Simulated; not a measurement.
# Er2Ni2Sb2, PBE: a self-consistent calculation at fixed positions

Program: an electronic-structure code (development build), plane waves with its own PAW datasets. The cell is strained, with displaced atoms. It was generated, and needn't be a real material.

## Input

Lengths are in Å, energies in eV and positions fractional. Keys for the starting density, mixing and convergence are left out.

```yaml
crystal:
  lattice:
    - [-3.317133, 0.075301, 3.299816]
    - [3.278935, -0.017375, 3.261617]
    - [-0.092675, 6.338289, 0.057926]
  atoms:
    - { symbol: Er, position: [0.011283, 0.990988, 0.456342] }
    - { symbol: Er, position: [0.533018, 0.464977, 0.994966] }
    - { symbol: Ni, position: [0.991502, 0.513371, 0.246572] }
    - { symbol: Ni, position: [0.534438, 0.02016, 0.767092] }
    - { symbol: Sb, position: [0.97967, 0.002432, 0.00538] }
    - { symbol: Sb, position: [0.501034, 0.50551, 0.506115] }
kpoints:
  mp_grid: { grid: [4, 4, 3], shift: [0.5, 0.0, 0.0] }
magnetization:
  spin_polarized: false
scf:
  occupations: { method: fermi_dirac }
  lower_state_search: "off"
hamiltonian:
  pseudopotentials: { kind: paw }
  xc: pbe
basis:
  ecutwfc: 420
```

## Result

- Free energy: -48824.0961 eV per cell, -8137.3493 eV per atom (its zero depends on the PAW datasets)
- Energy extrapolated to zero smearing: -48823.4795 eV per cell
- Valence electrons: 110
- k-points at the start of the run: 24
- Spin: not polarised

Electrons near each atom are the smooth valence density's integral over a sphere (radii in Å: Er 1.40, Ni 1.38, Sb 1.40). The spheres may overlap, only waves up to 11 Å⁻¹ are summed, and the values aren't ionic charges.

| Atom | Electrons |
|---|---|
| Er 1 | 20.07 |
| Er 2 | 20.10 |
| Ni 3 | 17.65 |
| Ni 4 | 17.59 |
| Sb 5 | 13.24 |
| Sb 6 | 13.14 |

Long-wave Fourier components of the smooth valence density, as its integral over the cell times exp(-iG·r), in electrons:

| h k l | d, Å | Re | Im |
|---|---|---|---|
| 0 0 1 | 6.336 | 2.90 | -4.73 |
| 1 0 0 | 4.677 | 0.61 | 8.32 |
| 0 1 0 | 4.625 | 0.31 | -3.37 |
| 1 0 1 | 3.823 | -15.2 | -29.3 |
| 0 1 -1 | 3.749 | -13.2 | -29.1 |
| 0 1 1 | 3.722 | -6.14 | 18.7 |
| 1 0 -1 | 3.705 | -9.58 | 41.2 |
| 1 -1 0 | 3.297 | 20.0 | -7.39 |
| 1 1 0 | 3.280 | 22.1 | 5.90 |
| 0 0 2 | 3.168 | 18.6 | 9.84 |
| 1 -1 1 | 2.959 | -5.84 | -6.57 |
| 1 1 1 | 2.934 | -5.32 | -0.35 |
| 1 1 -1 | 2.892 | 2.97 | 4.70 |
| 1 -1 -1 | 2.891 | 0.86 | 0.31 |

This state isn't known to be the ground state.
